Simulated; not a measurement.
# Cu4Se3K, PBE +U with spin-orbit coupling: a self-consistent calculation at fixed positions

Program: an electronic-structure code (development build), plane waves with its own PAW datasets. The cell matches entry 2008300 of the Crystallography Open Database, at 0.977 times its volume per atom.

## Input

Lengths are in Å, energies in eV and positions fractional. Keys for the starting density, mixing and convergence are left out.

```yaml
crystal:
  lattice:
    - [3.98778828, 0.0, 0.0]
    - [0.0, 3.98778828, 0.0]
    - [0.0, 0.0, 9.64499404]
  atoms:
    - { symbol: Cu, position: [0.0, 0.5, 0.16146], spin: 1, spin_axis: [0.0, 0.0, 1.0] }
    - { symbol: Cu, position: [0.5, 0.0, 0.16146], spin: 1, spin_axis: [0.0, 0.0, 1.0] }
    - { symbol: Cu, position: [0.0, 0.5, 0.83854], spin: 1, spin_axis: [0.0, 0.0, 1.0] }
    - { symbol: Cu, position: [0.5, 0.0, 0.83854], spin: 1, spin_axis: [0.0, 0.0, 1.0] }
    - { symbol: Se, position: [0.5, 0.5, 0.0] }
    - { symbol: Se, position: [0.0, 0.0, 0.30109] }
    - { symbol: Se, position: [0.0, 0.0, 0.69891] }
    - { symbol: K, position: [0.5, 0.5, 0.5] }
kpoints:
  mp_grid: { grid: [5, 5, 2], shift: [0.0, 0.0, 0.5] }
magnetization:
  noncollinear: true
  spin_orbit: true
scf:
  occupations: { method: cold, width: 0.0357 }
hamiltonian:
  pseudopotentials: { kind: paw_fr }
  xc: pbe
  hubbard:
    projectors: all-electron-ortho-atomic
    sites: [{ species: Cu, l: d, u: 3.25, j: 0.97 }]
basis:
  ecutwfc: 420
```

## Result

- Free energy: -44449.6662 eV per cell, -5556.2083 eV per atom (its zero depends on the PAW datasets)
- Energy extrapolated to zero smearing: -44449.6652 eV per cell
- Valence electrons: 133
- k-points at the start of the run: 6
- Spin: spinor wavefunctions, with every site's spin moment under 0.01 μB

Electrons near each atom are the smooth valence density's integral over a sphere (radii in Å: Cu 1.40, Se 1.40, K 1.40). The spheres may overlap, only waves up to 11 Å⁻¹ are summed, and the values aren't ionic charges.

| Atom | Electrons |
|---|---|
| Cu 1 | 18.61 |
| Cu 2 | 18.61 |
| Cu 3 | 18.61 |
| Cu 4 | 18.61 |
| Se 5 | 15.25 |
| Se 6 | 15.13 |
| Se 7 | 15.13 |
| K 8 | 7.83 |

Eigenvalues of the Hubbard occupation matrices (spin and orbital together):

- Cu 1 3d: 0.97 0.97 0.97 0.97 0.98 0.98 0.99 0.99 0.99 0.99
- Cu 2 3d: 0.97 0.97 0.97 0.97 0.98 0.98 0.99 0.99 0.99 0.99
- Cu 3 3d: 0.97 0.97 0.97 0.97 0.98 0.98 0.99 0.99 0.99 0.99
- Cu 4 3d: 0.97 0.97 0.97 0.97 0.98 0.98 0.99 0.99 0.99 0.99

Long-wave Fourier components of the smooth valence density, as its integral over the cell times exp(-iG·r), in electrons:

| h k l | d, Å | Re | Im |
|---|---|---|---|
| 0 0 1 | 9.645 | 36.2 | 0.00 |
| 0 0 2 | 4.822 | -31.4 | 0.00 |
| 0 1 0 | 3.988 | 6.59 | 0.00 |
| 1 0 0 | 3.988 | 6.59 | 0.00 |
| 0 1 1 | 3.685 | -14.0 | 0.00 |
| 0 1 -1 | 3.685 | -14.0 | 0.00 |
| 1 0 1 | 3.685 | -14.0 | 0.00 |
| 1 0 -1 | 3.685 | -14.0 | 0.00 |
| 0 0 3 | 3.215 | -35.1 | 0.00 |
| 0 1 2 | 3.073 | -33.8 | 0.00 |
| 0 1 -2 | 3.073 | -33.8 | 0.00 |
| 1 0 2 | 3.073 | -33.8 | 0.00 |
| 1 0 -2 | 3.073 | -33.8 | 0.00 |
| 1 1 0 | 2.820 | -20.5 | 0.00 |

This state isn't known to be the ground state.
